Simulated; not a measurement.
# Cr2Mn2F10, PBEsol: a self-consistent calculation at fixed positions

Program: an electronic-structure code (development build), plane waves with its own PAW datasets. The cell is a slab in vacuum. It was generated, and needn't be a real material.

## Input

Lengths are in Å, energies in eV and positions fractional. Keys for the starting density, mixing and convergence are left out.

```yaml
crystal:
  lattice:
    - [7.497172, 0.0, 0.0]
    - [-0.589347, 5.349286, 0.0]
    - [0.0, 0.0, 21.30731258]
  atoms:
    - { symbol: Cr, position: [0.188933, 0.269838, 0.53395912] }
    - { symbol: Cr, position: [0.542316, 0.090623, 0.41410705] }
    - { symbol: Mn, position: [0.538198, 0.84541, 0.60107592] }
    - { symbol: Mn, position: [0.898033, 0.711613, 0.48387812] }
    - { symbol: F, position: [0.351097, 0.218878, 0.45814664] }
    - { symbol: F, position: [0.76976, 0.934869, 0.39892408] }
    - { symbol: F, position: [0.076389, 0.505861, 0.48647191] }
    - { symbol: F, position: [0.787401, 0.585769, 0.56610211] }
    - { symbol: F, position: [0.292732, 0.06363, 0.58351847] }
    - { symbol: F, position: [0.639369, 0.939831, 0.50348916] }
    - { symbol: F, position: [0.351212, 0.547693, 0.57129533] }
    - { symbol: F, position: [0.43716, 0.748837, 0.41172773] }
    - { symbol: F, position: [0.054536, 0.020707, 0.50038097] }
    - { symbol: F, position: [0.680057, 0.403841, 0.44919939] }
kpoints:
  mp_grid: { grid: [3, 4, 1], shift: [0.0, 0.0, 0.0] }
magnetization:
  spin_polarized: false
scf:
  occupations: { method: methfessel_paxton, width: 0.0361 }
  lower_state_search: "off"
hamiltonian:
  pseudopotentials: { kind: paw }
  xc: pbesol
efield:
  axis: 3
  dipole_correction: true
basis:
  ecutwfc: 420
```

## Result

- Free energy: -22428.2187 eV per cell, -1602.0156 eV per atom (its zero depends on the PAW datasets)
- Energy extrapolated to zero smearing: -22428.2186 eV per cell
- Valence electrons: 128
- k-points at the start of the run: 7
- Spin: not polarised

Electrons near each atom are the smooth valence density's integral over a sphere (radii in Å: Cr 1.40, Mn 1.40, F 0.96). The spheres may overlap, only waves up to 11 Å⁻¹ are summed, and the values aren't ionic charges.

| Atom | Electrons |
|---|---|
| Cr 1 | 14.48 |
| Cr 2 | 13.38 |
| Mn 3 | 13.74 |
| Mn 4 | 14.43 |
| F 5 | 6.66 |
| F 6 | 6.61 |
| F 7 | 6.73 |
| F 8 | 6.60 |
| F 9 | 6.70 |
| F 10 | 6.59 |
| F 11 | 6.65 |
| F 12 | 6.60 |
| F 13 | 6.75 |
| F 14 | 6.61 |

Long-wave Fourier components of the smooth valence density, as its integral over the cell times exp(-iG·r), in electrons:

| h k l | d, Å | Re | Im |
|---|---|---|---|
| 0 0 1 | 21.307 | -117 | 0.14 |
| 0 0 2 | 10.654 | 86.5 | 0.16 |
| 1 0 0 | 7.452 | -18.4 | 2.36 |
| 0 0 3 | 7.102 | -47.7 | -1.06 |
| 1 0 1 | 7.034 | 21.5 | -0.91 |
| 1 0 -1 | 7.034 | 3.85 | -1.67 |
| 1 0 2 | 6.106 | -13.0 | -2.81 |
| 1 0 -2 | 6.106 | 17.5 | 0.23 |
| 0 1 0 | 5.349 | 14.5 | 8.90 |
| 0 0 4 | 5.327 | 12.1 | 2.41 |
| 0 1 1 | 5.188 | -15.5 | -10.8 |
| 0 1 -1 | 5.188 | -6.54 | -2.40 |
| 1 0 3 | 5.141 | -2.76 | 7.41 |
| 1 0 -3 | 5.141 | -38.6 | 0.37 |

This state isn't known to be the ground state.
